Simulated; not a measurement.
# DyRu2Si2, r2SCAN +U: a self-consistent calculation at fixed positions

Program: an electronic-structure code (development build), plane waves with its own PAW datasets. The cell is strained, with displaced atoms. It was generated, and needn't be a real material.

## Input

Lengths are in Å, energies in eV and positions fractional. Keys for the starting density, mixing and convergence are left out.

```yaml
crystal:
  lattice:
    - [0.03128, 4.142122, -0.006454]
    - [4.15207, 0.03128, -0.002315]
    - [2.094308, 2.094043, -4.719363]
  atoms:
    - { symbol: Dy, position: [0.994294, 0.995918, 0.999368], spin: 5.0 }
    - { symbol: Ru, position: [0.763032, 0.228775, 0.519516], spin: 2.0 }
    - { symbol: Ru, position: [0.243946, 0.750063, 0.510888], spin: 2.0 }
    - { symbol: Si, position: [0.352705, 0.355785, 0.303576] }
    - { symbol: Si, position: [0.663119, 0.663606, 0.698109] }
kpoints:
  mp_grid: { grid: [5, 5, 4], shift: [0.5, 0.0, 0.0] }
magnetization:
  spin_polarized: true
scf:
  occupations: { method: gaussian, width: 0.1211 }
hamiltonian:
  pseudopotentials: { kind: paw }
  xc: r2scan
  hubbard:
    projectors: all-electron-ortho-atomic
    sites:
      - { species: Dy, l: f, u_eff: 7.48 }
      - { species: Ru, l: d, u_eff: 3.28 }
basis:
  ecutwfc: 500
```

## Result

- Free energy: -23675.6757 eV per cell, -4735.1351 eV per atom (its zero depends on the PAW datasets)
- Energy extrapolated to zero smearing: -23675.6678 eV per cell
- Valence electrons: 60
- k-points at the start of the run: 51
- Spin: collinear
- Total spin moment of the cell: about 5.3 μB

Electrons near each atom are the smooth valence density's integral over a sphere (radii in Å: Dy 1.40, Ru 1.40, Si 1.40). The spheres may overlap, only waves up to 11 Å⁻¹ are summed, and the values aren't ionic charges. The spin moments are the program's own, from other spheres that don't overlap.

| Atom | Electrons | Spin moment, μB |
|---|---|---|
| Dy 1 | 17.64 | 5.12 |
| Ru 2 | 15.89 | -0.01 |
| Ru 3 | 15.87 | -0.01 |
| Si 4 | 4.14 | 0.00 |
| Si 5 | 4.45 | 0.00 |

Long-wave Fourier components of the smooth valence density, as its integral over the cell times exp(-iG·r), in electrons:

| h k l | d, Å | Re | Im |
|---|---|---|---|
| 0 0 1 | 4.715 | -11.5 | 2.57 |
| 0 1 1 | 3.801 | 11.3 | 0.60 |
| 0 1 0 | 3.798 | 14.0 | 0.61 |
| 1 0 1 | 3.796 | 10.2 | 0.94 |
| 1 0 0 | 3.788 | 13.8 | 0.60 |
| 1 1 1 | 2.954 | -4.97 | 1.53 |
| 1 -1 0 | 2.910 | -4.64 | 1.85 |
| 1 0 2 | 2.508 | 13.6 | 0.01 |
| 0 1 2 | 2.507 | 12.0 | 0.24 |
| 1 1 2 | 2.507 | 26.3 | -1.55 |
| 0 1 -1 | 2.505 | 10.3 | -0.07 |
| 1 1 0 | 2.500 | 26.3 | 1.43 |
| 1 0 -1 | 2.500 | 11.3 | 0.26 |
| 1 -1 1 | 2.478 | 25.7 | -2.74 |

This state isn't known to be the ground state. An open f shell has many self-consistent states, and a run often ends in a higher one.
